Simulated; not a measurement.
# Ni2SnV, PBE: a self-consistent calculation at fixed positions

Program: an electronic-structure code (development build), plane waves with its own PAW datasets. The cell matches entry 1522212 of the Crystallography Open Database, at 1.012 times its volume per atom.

## Input

Lengths are in Å, energies in eV and positions fractional. Keys for the starting density, mixing and convergence are left out.

```yaml
crystal:
  lattice:
    - [0.0, 3.029467, 3.029467]
    - [3.029467, 0.0, 3.029467]
    - [3.029467, 3.029467, 0.0]
  atoms:
    - { symbol: Ni, position: [0.25, 0.25, 0.25] }
    - { symbol: Ni, position: [0.75, 0.75, 0.75] }
    - { symbol: Sn, position: [0.0, 0.0, 0.0] }
    - { symbol: V, position: [0.5, 0.5, 0.5] }
kpoints:
  mp_grid: { grid: [5, 5, 5], shift: [0.0, 0.0, 0.0] }
magnetization:
  spin_polarized: false
scf:
  occupations: { method: methfessel_paxton, width: 0.0431 }
  lower_state_search: "off"
hamiltonian:
  pseudopotentials: { kind: paw }
  xc: pbe
basis:
  ecutwfc: 420
```

## Result

- Free energy: -20616.4480 eV per cell, -5154.1120 eV per atom (its zero depends on the PAW datasets)
- Energy extrapolated to zero smearing: -20616.4475 eV per cell
- Valence electrons: 63
- k-points at the start of the run: 10
- Spin: not polarised

Electrons near each atom are the smooth valence density's integral over a sphere (radii in Å: Ni 1.38, Sn 1.40, V 1.40). The spheres may overlap, only waves up to 11 Å⁻¹ are summed, and the values aren't ionic charges.

| Atom | Electrons |
|---|---|
| Ni 1 | 17.84 |
| Ni 2 | 17.84 |
| Sn 3 | 12.62 |
| V 4 | 12.21 |

Long-wave Fourier components of the smooth valence density, as its integral over the cell times exp(-iG·r), in electrons:

| h k l | d, Å | Re | Im |
|---|---|---|---|
| 0 1 1 | 3.030 | -10.8 | 0.00 |
| 1 0 1 | 3.030 | -10.8 | 0.00 |
| 1 1 0 | 3.030 | -10.8 | 0.00 |
| 0 1 -1 | 2.142 | 33.9 | 0.00 |
| 1 0 -1 | 2.142 | 33.9 | 0.00 |
| 1 1 2 | 2.142 | 33.9 | 0.00 |
| 1 2 1 | 2.142 | 33.9 | 0.00 |
| 1 -1 0 | 2.142 | 33.9 | 0.00 |
| 2 1 1 | 2.142 | 33.9 | 0.00 |
| 0 1 2 | 1.827 | -0.48 | 0.00 |
| 0 2 1 | 1.827 | -0.48 | 0.00 |
| 1 0 2 | 1.827 | -0.48 | 0.00 |
| 1 1 -1 | 1.827 | -0.48 | 0.00 |
| 1 2 0 | 1.827 | -0.48 | 0.00 |

This state isn't known to be the ground state.
